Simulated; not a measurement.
# Al11N12, r2SCAN: a self-consistent calculation at fixed positions

Program: an electronic-structure code (development build), plane waves with its own PAW datasets. The cell is a crystal's, with a point defect. It was generated, and needn't be a real material.

## Input

Lengths are in Å, energies in eV and positions fractional. Keys for the starting density, mixing and convergence are left out.

```yaml
crystal:
  lattice:
    - [0.0, 4.37733499, 4.37733499]
    - [4.37733499, 0.0, 4.37733499]
    - [6.56600248, 6.56600248, 0.0]
  atoms:
    - { symbol: Al, position: [0.0, 0.0, 0.333333333] }
    - { symbol: Al, position: [0.0, 0.0, 0.666666667] }
    - { symbol: Al, position: [0.0, 0.5, 0.0] }
    - { symbol: Al, position: [0.0, 0.5, 0.333333333] }
    - { symbol: Al, position: [0.0, 0.5, 0.666666667] }
    - { symbol: Al, position: [0.5, 0.0, 0.0] }
    - { symbol: Al, position: [0.5, 0.0, 0.333333333] }
    - { symbol: Al, position: [0.5, 0.0, 0.666666667] }
    - { symbol: Al, position: [0.5, 0.5, 0.0] }
    - { symbol: Al, position: [0.5, 0.5, 0.333333333] }
    - { symbol: Al, position: [0.5, 0.5, 0.666666667] }
    - { symbol: "N", position: [0.125, 0.125, 0.083333333], spin: 0.5 }
    - { symbol: "N", position: [0.125, 0.125, 0.416666667] }
    - { symbol: "N", position: [0.125, 0.125, 0.75], spin: 0.5 }
    - { symbol: "N", position: [0.125, 0.625, 0.083333333], spin: 0.5 }
    - { symbol: "N", position: [0.125, 0.625, 0.416666667] }
    - { symbol: "N", position: [0.125, 0.625, 0.75] }
    - { symbol: "N", position: [0.625, 0.125, 0.083333333], spin: 0.5 }
    - { symbol: "N", position: [0.625, 0.125, 0.416666667] }
    - { symbol: "N", position: [0.625, 0.125, 0.75] }
    - { symbol: "N", position: [0.625, 0.625, 0.083333333] }
    - { symbol: "N", position: [0.625, 0.625, 0.416666667] }
    - { symbol: "N", position: [0.625, 0.625, 0.75] }
kpoints:
  mp_grid: { grid: [4, 4, 3], shift: [0.0, 0.0, 0.0] }
magnetization:
  spin_polarized: true
scf:
  occupations: { method: fermi_dirac }
hamiltonian:
  pseudopotentials: { kind: paw }
  xc: r2scan
basis:
  ecutwfc: 500
total_charge: -1
```

## Result

- Free energy: -10583.9161 eV per cell, -460.1703 eV per atom (its zero depends on the PAW datasets)
- Energy extrapolated to zero smearing: -10583.8985 eV per cell
- Valence electrons: 94
- k-points at the start of the run: 17
- Spin: collinear
- Total spin moment of the cell: about 2.0 μB

Electrons near each atom are the smooth valence density's integral over a sphere (radii in Å: Al 1.40, N 1.02). The spheres may overlap, only waves up to 11 Å⁻¹ are summed, and the values aren't ionic charges. The spin moments are the program's own, from other spheres that don't overlap.

| Atom | Electrons | Spin moment, μB |
|---|---|---|
| Al 1 | 3.44 | 0.00 |
| Al 2 | 3.45 | 0.00 |
| Al 3 | 3.43 | 0.00 |
| Al 4 | 3.44 | 0.00 |
| Al 5 | 3.45 | 0.00 |
| Al 6 | 3.43 | 0.00 |
| Al 7 | 3.44 | 0.00 |
| Al 8 | 3.45 | 0.00 |
| Al 9 | 3.43 | 0.00 |
| Al 10 | 3.44 | 0.00 |
| Al 11 | 3.45 | 0.00 |
| N 12 | 4.96 | 0.42 |
| N 13 | 5.22 | 0.03 |
| N 14 | 4.98 | 0.29 |
| N 15 | 4.96 | 0.41 |
| N 16 | 5.22 | 0.01 |
| N 17 | 5.22 | 0.00 |
| N 18 | 4.96 | 0.41 |
| N 19 | 5.22 | 0.01 |
| N 20 | 5.22 | 0.00 |
| N 21 | 5.22 | -0.01 |
| N 22 | 5.22 | 0.00 |
| N 23 | 5.22 | 0.00 |

Long-wave Fourier components of the smooth valence density, as its integral over the cell times exp(-iG·r), in electrons:

| h k l | d, Å | Re | Im |
|---|---|---|---|
| 0 0 1 | 7.582 | -2.15 | 0.05 |
| 1 1 1 | 5.361 | -1.64 | -0.01 |
| 0 1 0 | 5.054 | -1.54 | -0.02 |
| 1 0 0 | 5.054 | -1.54 | -0.02 |
| 0 1 1 | 5.054 | -1.53 | 0.04 |
| 1 0 1 | 5.054 | -1.53 | 0.04 |
| 1 1 0 | 4.377 | -1.26 | -0.05 |
| 1 1 2 | 4.377 | -1.28 | 0.03 |
| 0 0 2 | 3.791 | -1.03 | 0.02 |
| 0 1 -1 | 3.678 | -0.93 | -0.01 |
| 1 0 -1 | 3.678 | -0.93 | -0.01 |
| 0 1 2 | 3.678 | -0.89 | 0.05 |
| 1 0 2 | 3.678 | -0.89 | 0.05 |
| 1 -1 0 | 3.095 | -0.52 | 0.00 |

This state isn't known to be the ground state.
